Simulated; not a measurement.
# Mo6Os2, r2SCAN +U with spin-orbit coupling: a self-consistent calculation at fixed positions

Program: an electronic-structure code (development build), plane waves with its own PAW datasets. The cell is strained, with displaced atoms. It was generated, and needn't be a real material.

## Input

Lengths are in Å, energies in eV and positions fractional. Keys for the starting density, mixing and convergence are left out.

```yaml
crystal:
  lattice:
    - [5.0633, 0.020232, -0.014882]
    - [0.020232, 5.181466, -0.026793]
    - [-0.014882, -0.026793, 5.142154]
  atoms:
    - { symbol: Mo, position: [0.270413, 0.050457, 0.434024], spin: 2, spin_axis: [-0.00289, -0.00521, 0.99998] }
    - { symbol: Mo, position: [0.457284, 0.767868, 0.997422], spin: -2, spin_axis: [-0.00289, -0.00521, 0.99998] }
    - { symbol: Mo, position: [0.729813, 0.959475, 0.509441], spin: 2, spin_axis: [-0.00289, -0.00521, 0.99998] }
    - { symbol: Mo, position: [0.488873, 0.25966, 0.993905], spin: -2, spin_axis: [-0.00289, -0.00521, 0.99998] }
    - { symbol: Mo, position: [0.015197, 0.527895, 0.710926], spin: 2, spin_axis: [-0.00289, -0.00521, 0.99998] }
    - { symbol: Mo, position: [0.001255, 0.438744, 0.244156], spin: -2, spin_axis: [-0.00289, -0.00521, 0.99998] }
    - { symbol: Os, position: [0.01435, 0.002952, 0.986547], spin: 2, spin_axis: [-0.00289, -0.00521, 0.99998] }
    - { symbol: Os, position: [0.561897, 0.502629, 0.510718], spin: -2, spin_axis: [-0.00289, -0.00521, 0.99998] }
kpoints:
  mp_grid: { grid: [4, 4, 4], shift: [0.5, 0.0, 0.5] }
magnetization:
  noncollinear: true
  spin_orbit: true
scf:
  occupations: { method: fermi_dirac, width: 0.0237 }
hamiltonian:
  pseudopotentials: { kind: paw_fr }
  xc: r2scan
  hubbard:
    projectors: all-electron-ortho-atomic
    sites: [{ species: Os, l: d, u_eff: 0.52 }]
basis:
  ecutwfc: 500
```

## Result

- Free energy: -52513.1257 eV per cell, -6564.1407 eV per atom (its zero depends on the PAW datasets)
- Energy extrapolated to zero smearing: -52513.1188 eV per cell
- Valence electrons: 116
- k-points at the start of the run: 64
- Spin: spinor wavefunctions, with every site's spin moment under 0.01 μB

Electrons near each atom are the smooth valence density's integral over a sphere (radii in Å: Mo 1.40, Os 1.40). The spheres may overlap, only waves up to 11 Å⁻¹ are summed, and the values aren't ionic charges.

| Atom | Electrons |
|---|---|
| Mo 1 | 12.86 |
| Mo 2 | 12.71 |
| Mo 3 | 12.78 |
| Mo 4 | 12.70 |
| Mo 5 | 12.76 |
| Mo 6 | 12.83 |
| Os 7 | 14.93 |
| Os 8 | 15.02 |

Eigenvalues of the Hubbard occupation matrices (spin and orbital together):

- Os 7 5d: 0.59 0.59 0.62 0.62 0.69 0.69 0.76 0.76 0.78 0.78
- Os 8 5d: 0.60 0.60 0.64 0.64 0.66 0.66 0.75 0.75 0.77 0.77

Long-wave Fourier components of the smooth valence density, as its integral over the cell times exp(-iG·r), in electrons:

| h k l | d, Å | Re | Im |
|---|---|---|---|
| 0 1 0 | 5.181 | 0.65 | -3.04 |
| 0 0 1 | 5.142 | -1.38 | -1.62 |
| 1 0 0 | 5.063 | -1.55 | -1.15 |
| 0 1 -1 | 3.669 | 13.3 | 2.49 |
| 1 1 0 | 3.635 | -2.86 | -6.07 |
| 0 1 1 | 3.631 | 0.93 | -3.69 |
| 1 0 -1 | 3.618 | 6.59 | -8.50 |
| 1 -1 0 | 3.607 | 3.81 | -2.41 |
| 1 0 1 | 3.597 | -0.58 | -8.80 |
| 1 1 -1 | 2.985 | 17.2 | -1.15 |
| 1 -1 1 | 2.957 | -1.41 | 2.12 |
| 1 1 1 | 2.953 | 1.42 | 3.78 |
| 1 -1 -1 | 2.949 | -2.39 | 1.21 |
| 0 2 0 | 2.591 | 24.2 | 3.31 |

This state isn't known to be the ground state.
